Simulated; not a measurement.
# O6HfNa2H6, PBE: a self-consistent calculation at fixed positions

Program: an electronic-structure code (development build), plane waves with its own PAW datasets. The cell is strained, with displaced atoms. It was generated, and needn't be a real material.

## Input

Lengths are in Å, energies in eV and positions fractional. Keys for the starting density, mixing and convergence are left out.

```yaml
crystal:
  lattice:
    - [3.015872, 1.752663, 4.884976]
    - [-2.999872, 1.76179, 4.871498]
    - [0.015904, -3.560412, 4.895052]
  atoms:
    - { symbol: O, position: [0.584066, 0.870713, 0.281652] }
    - { symbol: O, position: [0.291933, 0.584963, 0.891429] }
    - { symbol: O, position: [0.884471, 0.281632, 0.598963] }
    - { symbol: O, position: [0.40041, 0.12984, 0.739009] }
    - { symbol: O, position: [0.734579, 0.412085, 0.128105] }
    - { symbol: O, position: [0.131734, 0.689359, 0.433091] }
    - { symbol: Hf, position: [0.48392, 0.51905, 0.514034] }
    - { symbol: Na, position: [0.812137, 0.835647, 0.832623] }
    - { symbol: Na, position: [0.174831, 0.167593, 0.17042] }
    - { symbol: H, position: [0.647802, 0.970959, 0.368847] }
    - { symbol: H, position: [0.374642, 0.658343, 0.911049] }
    - { symbol: H, position: [0.916308, 0.362951, 0.654516] }
    - { symbol: H, position: [0.377102, 0.047346, 0.603128] }
    - { symbol: H, position: [0.613216, 0.361872, 0.07288] }
    - { symbol: H, position: [0.067192, 0.636416, 0.34388] }
kpoints:
  mp_grid: { grid: [4, 4, 4], shift: [0.0, 0.0, 0.0] }
magnetization:
  spin_polarized: false
scf:
  occupations: { method: fermi_dirac }
  lower_state_search: "off"
hamiltonian:
  pseudopotentials: { kind: paw }
  xc: pbe
basis:
  ecutwfc: 420
```

## Result

- Free energy: -22200.1329 eV per cell, -1480.0089 eV per atom (its zero depends on the PAW datasets)
- Energy extrapolated to zero smearing: -22200.1329 eV per cell
- Valence electrons: 86
- k-points at the start of the run: 36
- Spin: not polarised

Electrons near each atom are the smooth valence density's integral over a sphere (radii in Å: O 0.95, Hf 1.40, Na 1.40, H 0.66). The spheres may overlap, only waves up to 11 Å⁻¹ are summed, and the values aren't ionic charges.

| Atom | Electrons |
|---|---|
| O 1 | 5.66 |
| O 2 | 5.93 |
| O 3 | 5.96 |
| O 4 | 5.63 |
| O 5 | 5.68 |
| O 6 | 5.84 |
| Hf 7 | 24.05 |
| Na 8 | 8.34 |
| Na 9 | 8.35 |
| H 10 | 0.60 |
| H 11 | 1.31 |
| H 12 | 1.48 |
| H 13 | 0.61 |
| H 14 | 0.73 |
| H 15 | 0.92 |

Long-wave Fourier components of the smooth valence density, as its integral over the cell times exp(-iG·r), in electrons:

| h k l | d, Å | Re | Im |
|---|---|---|---|
| 0 0 1 | 5.009 | -17.5 | 2.45 |
| 1 0 0 | 4.926 | -19.0 | -2.47 |
| 0 1 0 | 4.925 | -19.1 | 1.95 |
| 1 1 1 | 4.884 | -33.7 | 2.05 |
| 1 1 0 | 4.290 | 13.7 | -1.45 |
| 1 0 1 | 4.277 | 13.9 | 0.55 |
| 0 1 1 | 4.255 | 15.9 | -3.96 |
| 0 1 -1 | 3.058 | 17.6 | -1.39 |
| 1 0 -1 | 3.050 | 15.8 | 3.51 |
| 1 1 2 | 3.025 | 9.01 | -2.18 |
| 1 -1 0 | 3.008 | 16.0 | 5.86 |
| 2 1 1 | 3.001 | 10.9 | -1.62 |
| 1 2 1 | 2.993 | 8.00 | -3.15 |
| 1 1 -1 | 2.613 | -5.71 | -1.71 |

This state isn't known to be the ground state.
